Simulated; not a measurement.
# F2As2Se4, r2SCAN0: a self-consistent calculation at fixed positions

Program: an electronic-structure code (development build), plane waves with its own PAW datasets. The cell is a known structure type with other elements put in, at an estimated volume. It was generated, and needn't be a real material.

## Input

Lengths are in Å, energies in eV and positions fractional. Keys for the starting density, mixing and convergence are left out.

```yaml
crystal:
  lattice:
    - [5.515805, 0.0, 0.0]
    - [-0.146701, 5.543242, 0.0]
    - [-0.08049, -0.265221, 5.535034]
  atoms:
    - { symbol: F, position: [0.28051, 0.71827, 0.05509] }
    - { symbol: F, position: [0.71949, 0.28173, 0.94491] }
    - { symbol: As, position: [0.19532, 0.25035, 0.46241] }
    - { symbol: As, position: [0.80468, 0.74965, 0.53759] }
    - { symbol: Se, position: [0.2405, 0.73007, 0.50507] }
    - { symbol: Se, position: [0.7595, 0.26993, 0.49493] }
    - { symbol: Se, position: [0.25594, 0.26957, 0.03252] }
    - { symbol: Se, position: [0.74406, 0.73043, 0.96748] }
kpoints:
  mp_grid: { grid: [2, 2, 2], shift: [0, 0, 0] }
magnetization:
  spin_polarized: false
scf:
  occupations: { method: fermi_dirac }
hamiltonian:
  pseudopotentials: { kind: paw }
  xc: r2scan0
basis:
  ecutwfc: 500
```

## Result

The hybrid ran on the mesh above. Its free energy and density were then corrected to a 3×3×3 mesh, by adding the change that an r2SCAN run showed between the two meshes.

- Free energy: -33246.8947 eV per cell, -4155.8618 eV per atom (its zero depends on the PAW datasets)
- Valence electrons: 108
- k-points at the start of the run: 8
- Spin: not polarised

Electrons near each atom are the smooth valence density's integral over a sphere (radii in Å: F 0.96, As 1.40, Se 1.40). The spheres may overlap, only waves up to 11 Å⁻¹ are summed, and the values aren't ionic charges.

| Atom | Electrons |
|---|---|
| F 1 | 6.60 |
| F 2 | 6.60 |
| As 3 | 13.88 |
| As 4 | 13.88 |
| Se 5 | 14.86 |
| Se 6 | 14.86 |
| Se 7 | 14.63 |
| Se 8 | 14.63 |

Long-wave Fourier components of the smooth valence density, as its integral over the cell times exp(-iG·r), in electrons:

| h k l | d, Å | Re | Im |
|---|---|---|---|
| 0 1 0 | 5.537 | -9.57 | 0.00 |
| 0 0 1 | 5.535 | -13.2 | 0.00 |
| 1 0 0 | 5.513 | 6.88 | 0.00 |
| 0 1 -1 | 4.012 | 5.20 | 0.00 |
| 1 -1 0 | 3.961 | 10.0 | 0.00 |
| 1 0 -1 | 3.937 | 1.31 | 0.00 |
| 1 0 1 | 3.876 | -25.4 | 0.00 |
| 1 1 0 | 3.855 | -9.22 | 0.00 |
| 0 1 1 | 3.824 | -9.20 | 0.00 |
| 1 -1 1 | 3.257 | 19.0 | 0.00 |
| 1 1 -1 | 3.231 | -13.3 | 0.00 |
| 1 -1 -1 | 3.187 | 12.1 | 0.00 |
| 1 1 1 | 3.099 | -14.7 | 0.00 |
| 0 2 0 | 2.768 | -68.6 | 0.00 |

This state isn't known to be the ground state.
